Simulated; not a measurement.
# SiTl, PBE: a self-consistent calculation at fixed positions

Program: an electronic-structure code (development build), plane waves with its own PAW datasets. The cell is a known structure type with other elements put in, at an estimated volume. It was generated, and needn't be a real material.

## Input

Lengths are in Å, energies in eV and positions fractional. Keys for the starting density, mixing and convergence are left out.

```yaml
crystal:
  lattice:
    - [3.638884, 0.0, 0.0]
    - [0.0, 3.638884, 0.0]
    - [0.0, 0.0, 3.638884]
  atoms:
    - { symbol: Si, position: [0.0, 0.0, 0.0] }
    - { symbol: Tl, position: [0.5, 0.5, 0.5] }
kpoints:
  mp_grid: { grid: [5, 5, 5], shift: [0.0, 0.0, 0.0] }
magnetization:
  spin_polarized: false
scf:
  occupations: { method: gaussian, width: 0.037 }
  lower_state_search: "off"
hamiltonian:
  pseudopotentials: { kind: paw }
  xc: pbe
basis:
  ecutwfc: 420
```

## Result

- Free energy: -12078.7220 eV per cell, -6039.3610 eV per atom (its zero depends on the PAW datasets)
- Energy extrapolated to zero smearing: -12078.7200 eV per cell
- Valence electrons: 17
- k-points at the start of the run: 10
- Spin: not polarised

Electrons near each atom are the smooth valence density's integral over a sphere (radii in Å: Si 1.40, Tl 1.40). The spheres may overlap, only waves up to 11 Å⁻¹ are summed, and the values aren't ionic charges.

| Atom | Electrons |
|---|---|
| Si 1 | 2.80 |
| Tl 2 | 11.25 |

Long-wave Fourier components of the smooth valence density, as its integral over the cell times exp(-iG·r), in electrons:

| h k l | d, Å | Re | Im |
|---|---|---|---|
| 0 0 1 | 3.639 | -6.67 | 0.00 |
| 0 1 0 | 3.639 | -6.67 | 0.00 |
| 1 0 0 | 3.639 | -6.67 | 0.00 |
| 0 1 1 | 2.573 | 6.25 | 0.00 |
| 0 1 -1 | 2.573 | 6.25 | 0.00 |
| 1 0 1 | 2.573 | 6.25 | 0.00 |
| 1 0 -1 | 2.573 | 6.25 | 0.00 |
| 1 1 0 | 2.573 | 6.25 | 0.00 |
| 1 -1 0 | 2.573 | 6.25 | 0.00 |
| 1 1 1 | 2.101 | -4.09 | 0.00 |
| 1 1 -1 | 2.101 | -4.09 | 0.00 |
| 1 -1 1 | 2.101 | -4.09 | 0.00 |
| 1 -1 -1 | 2.101 | -4.09 | 0.00 |
| 0 0 2 | 1.819 | 3.06 | 0.00 |

This state isn't known to be the ground state.
